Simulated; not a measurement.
# Ga4GdNiFe2, PBE: a self-consistent calculation at fixed positions

Program: an electronic-structure code (development build), plane waves with its own PAW datasets. The cell is a stack of two films. It was generated, and needn't be a real material.

## Input

Lengths are in Å, energies in eV and positions fractional. Keys for the starting density, mixing and convergence are left out.

```yaml
crystal:
  lattice:
    - [4.270981, -0.006222, -0.008886]
    - [-0.006222, 4.286644, 0.00643]
    - [-0.016467, 0.011916, 7.901387]
  atoms:
    - { symbol: Ga, position: [0.049296, 0.817734, 0.462711] }
    - { symbol: Ga, position: [0.046674, 0.275988, 0.143737] }
    - { symbol: Ga, position: [0.584245, 0.28257, 0.462134] }
    - { symbol: Gd, position: [0.603985, 0.76954, 0.159978] }
    - { symbol: Ni, position: [0.684811, 0.818168, 0.70676] }
    - { symbol: Ga, position: [0.205548, 0.337156, 0.673021] }
    - { symbol: Fe, position: [0.196249, 0.872896, 0.865299] }
    - { symbol: Fe, position: [0.700825, 0.403712, 0.883232] }
kpoints:
  mp_grid: { grid: [4, 4, 3], shift: [0.5, 0.0, 0.5] }
magnetization:
  spin_polarized: false
scf:
  occupations: { method: fermi_dirac }
  lower_state_search: "off"
hamiltonian:
  pseudopotentials: { kind: paw }
  xc: pbe
basis:
  ecutwfc: 420
```

## Result

- Free energy: -39256.3321 eV per cell, -4907.0415 eV per atom (its zero depends on the PAW datasets)
- Energy extrapolated to zero smearing: -39255.7804 eV per cell
- Valence electrons: 120
- k-points at the start of the run: 24
- Spin: not polarised

Electrons near each atom are the smooth valence density's integral over a sphere (radii in Å: Ga 1.40, Gd 1.40, Ni 1.38, Fe 1.40). The spheres may overlap, only waves up to 11 Å⁻¹ are summed, and the values aren't ionic charges.

| Atom | Electrons |
|---|---|
| Ga 1 | 11.94 |
| Ga 2 | 11.96 |
| Ga 3 | 12.00 |
| Gd 4 | 15.92 |
| Ni 5 | 17.64 |
| Ga 6 | 12.16 |
| Fe 7 | 15.42 |
| Fe 8 | 15.51 |

Long-wave Fourier components of the smooth valence density, as its integral over the cell times exp(-iG·r), in electrons:

| h k l | d, Å | Re | Im |
|---|---|---|---|
| 0 0 1 | 7.901 | 3.70 | 19.8 |
| 0 1 0 | 4.287 | 1.34 | 9.10 |
| 1 0 0 | 4.271 | -2.37 | 11.3 |
| 0 0 2 | 3.951 | -8.54 | -2.64 |
| 0 1 1 | 3.773 | -8.46 | 2.65 |
| 1 0 -1 | 3.764 | -0.85 | 4.37 |
| 0 1 -1 | 3.763 | 1.67 | 1.67 |
| 1 0 1 | 3.751 | 0.94 | 0.03 |
| 1 -1 0 | 3.030 | 11.6 | -4.01 |
| 1 1 0 | 3.021 | -2.17 | -11.4 |
| 0 1 2 | 2.909 | -3.24 | -9.88 |
| 1 0 -2 | 2.906 | 3.03 | -4.11 |
| 0 1 -2 | 2.901 | -1.94 | -11.1 |
| 1 0 2 | 2.894 | 5.97 | -3.31 |

This state isn't known to be the ground state.
